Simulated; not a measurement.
# CeZr7O16, r2SCAN: a self-consistent calculation at fixed positions

Program: an electronic-structure code (development build), plane waves with its own PAW datasets. The cell is a crystal's, with a point defect. It was generated, and needn't be a real material.

## Input

Lengths are in Å, energies in eV and positions fractional. Keys for the starting density, mixing and convergence are left out.

```yaml
crystal:
  lattice:
    - [0.0, 5.13388381, 5.13388381]
    - [5.13388381, 0.0, 5.13388381]
    - [5.13388381, 5.13388381, 0.0]
  atoms:
    - { symbol: Ce, position: [0.0, 0.0, 0.0], spin: 1.0 }
    - { symbol: Zr, position: [0.0, 0.0, 0.5] }
    - { symbol: Zr, position: [0.0, 0.5, 0.0] }
    - { symbol: Zr, position: [0.0, 0.5, 0.5] }
    - { symbol: Zr, position: [0.5, 0.0, 0.0] }
    - { symbol: Zr, position: [0.5, 0.0, 0.5] }
    - { symbol: Zr, position: [0.5, 0.5, 0.0] }
    - { symbol: Zr, position: [0.5, 0.5, 0.5] }
    - { symbol: O, position: [0.128403906, 0.128403906, 0.128403906] }
    - { symbol: O, position: [0.128403906, 0.128403906, 0.614788281] }
    - { symbol: O, position: [0.128403906, 0.614788281, 0.128403906] }
    - { symbol: O, position: [0.125, 0.625, 0.625] }
    - { symbol: O, position: [0.614788281, 0.128403906, 0.128403906] }
    - { symbol: O, position: [0.625, 0.125, 0.625] }
    - { symbol: O, position: [0.625, 0.625, 0.125] }
    - { symbol: O, position: [0.625, 0.625, 0.625] }
    - { symbol: O, position: [0.375, 0.375, 0.375] }
    - { symbol: O, position: [0.375, 0.375, 0.875] }
    - { symbol: O, position: [0.375, 0.875, 0.375] }
    - { symbol: O, position: [0.385211719, 0.871596094, 0.871596094] }
    - { symbol: O, position: [0.875, 0.375, 0.375] }
    - { symbol: O, position: [0.871596094, 0.385211719, 0.871596094] }
    - { symbol: O, position: [0.871596094, 0.871596094, 0.385211719] }
    - { symbol: O, position: [0.871596094, 0.871596094, 0.871596094] }
kpoints:
  mp_grid: { grid: [3, 3, 3], shift: [0.0, 0.0, 0.0] }
magnetization:
  spin_polarized: true
scf:
  occupations: { method: gaussian, width: 0.0685 }
hamiltonian:
  pseudopotentials: { kind: paw }
  xc: r2scan
basis:
  ecutwfc: 500
total_charge: -1
```

## Result

- Free energy: -45083.8371 eV per cell, -1878.4932 eV per atom (its zero depends on the PAW datasets)
- Energy extrapolated to zero smearing: -45083.8339 eV per cell
- Valence electrons: 193
- k-points at the start of the run: 14 (the crystal's symmetry wasn't imposed)
- Spin: collinear
- Total spin moment of the cell: about 1.0 μB

Electrons near each atom are the smooth valence density's integral over a sphere (radii in Å: Ce 1.40, Zr 1.40, O 0.95). The spheres may overlap, only waves up to 11 Å⁻¹ are summed, and the values aren't ionic charges. The spin moments are the program's own, from other spheres that don't overlap.

| Atom | Electrons | Spin moment, μB |
|---|---|---|
| Ce 1 | 9.74 | 0.67 |
| Zr 2 | 10.11 | 0.01 |
| Zr 3 | 10.12 | 0.03 |
| Zr 4 | 10.12 | 0.03 |
| Zr 5 | 10.11 | 0.01 |
| Zr 6 | 10.11 | 0.01 |
| Zr 7 | 10.12 | 0.03 |
| Zr 8 | 10.08 | 0.01 |
| O 9 | 5.84 | 0.00 |
| O 10 | 5.84 | 0.00 |
| O 11 | 5.84 | -0.01 |
| O 12 | 5.83 | 0.00 |
| O 13 | 5.84 | 0.00 |
| O 14 | 5.83 | 0.00 |
| O 15 | 5.83 | 0.00 |
| O 16 | 5.83 | 0.00 |
| O 17 | 5.83 | 0.00 |
| O 18 | 5.83 | 0.00 |
| O 19 | 5.83 | 0.00 |
| O 20 | 5.84 | 0.00 |
| O 21 | 5.83 | 0.00 |
| O 22 | 5.84 | -0.01 |
| O 23 | 5.84 | 0.00 |
| O 24 | 5.84 | 0.00 |

Long-wave Fourier components of the smooth valence density, as its integral over the cell times exp(-iG·r), in electrons:

| h k l | d, Å | Re | Im |
|---|---|---|---|
| 0 0 1 | 5.928 | -1.41 | 0.00 |
| 0 1 0 | 5.928 | -1.44 | 0.00 |
| 1 0 0 | 5.928 | -1.41 | 0.00 |
| 1 1 1 | 5.928 | -1.41 | 0.00 |
| 0 1 1 | 5.134 | -2.46 | 0.00 |
| 1 0 1 | 5.134 | -2.46 | 0.00 |
| 1 1 0 | 5.134 | -2.46 | 0.00 |
| 0 1 -1 | 3.630 | -0.74 | 0.00 |
| 1 0 -1 | 3.630 | -0.76 | 0.00 |
| 1 1 2 | 3.630 | -0.76 | 0.00 |
| 1 2 1 | 3.630 | -0.74 | 0.00 |
| 1 -1 0 | 3.630 | -0.74 | 0.00 |
| 2 1 1 | 3.630 | -0.76 | 0.00 |
| 0 1 2 | 3.096 | -1.34 | 0.00 |

This state isn't known to be the ground state. An open f shell has many self-consistent states, and a run often ends in a higher one.
